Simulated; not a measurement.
# Ru3Gd, a composed functional: a self-consistent calculation at fixed positions

Program: an electronic-structure code (development build), plane waves with its own PAW datasets. The cell is a known structure type with other elements put in, then strained and with its atoms displaced. It was generated, and needn't be a real material.

## Input

Lengths are in Å, energies in eV and positions fractional. Keys for the starting density, mixing and convergence are left out.

```yaml
crystal:
  lattice:
    - [4.043609, -0.021253, 0.027793]
    - [-0.021253, 4.085655, -0.030428]
    - [0.027793, -0.030428, 4.070786]
  atoms:
    - { symbol: Ru, position: [0.971315, 0.508084, 0.505231] }
    - { symbol: Ru, position: [0.504288, 0.007896, 0.491363] }
    - { symbol: Ru, position: [0.498522, 0.482052, 0.003516] }
    - { symbol: Gd, position: [0.977242, 0.998865, 0.988613] }
kpoints:
  mp_grid: { grid: [5, 5, 5], shift: [0.5, 0.5, 0.0] }
magnetization:
  spin_polarized: false
scf:
  occupations: { method: fermi_dirac }
  lower_state_search: standard
hamiltonian:
  pseudopotentials: { kind: paw }
  xc: { exchange: r2scan, correlation: pbesol }
basis:
  ecutwfc: 500
```

## Result

- Free energy: -27043.3208 eV per cell, -6760.8302 eV per atom (its zero depends on the PAW datasets)
- Energy extrapolated to zero smearing: -27043.1901 eV per cell
- Valence electrons: 66
- k-points at the start of the run: 63
- Spin: not polarised

Electrons near each atom are the smooth valence density's integral over a sphere (radii in Å: Ru 1.40, Gd 1.40). The spheres may overlap, only waves up to 11 Å⁻¹ are summed, and the values aren't ionic charges.

| Atom | Electrons |
|---|---|
| Ru 1 | 15.14 |
| Ru 2 | 15.15 |
| Ru 3 | 15.15 |
| Gd 4 | 16.22 |

Long-wave Fourier components of the smooth valence density, as its integral over the cell times exp(-iG·r), in electrons:

| h k l | d, Å | Re | Im |
|---|---|---|---|
| 0 1 0 | 4.085 | 1.13 | -1.26 |
| 0 0 1 | 4.070 | 1.04 | 0.41 |
| 1 0 0 | 4.043 | 0.72 | 4.24 |
| 0 1 -1 | 2.905 | 0.94 | -1.12 |
| 1 -1 0 | 2.889 | 0.93 | -1.96 |
| 1 0 1 | 2.888 | 0.69 | 1.17 |
| 0 1 1 | 2.862 | 0.79 | -0.87 |
| 1 1 0 | 2.859 | 0.74 | 2.16 |
| 1 0 -1 | 2.849 | 0.98 | -2.29 |
| 1 -1 1 | 2.378 | 30.3 | 2.80 |
| 1 1 -1 | 2.340 | 29.8 | 1.91 |
| 1 1 1 | 2.339 | 29.8 | 3.04 |
| 1 -1 -1 | 2.333 | 29.6 | 1.58 |
| 0 2 0 | 2.043 | 24.4 | 0.21 |

This state isn't known to be the ground state.
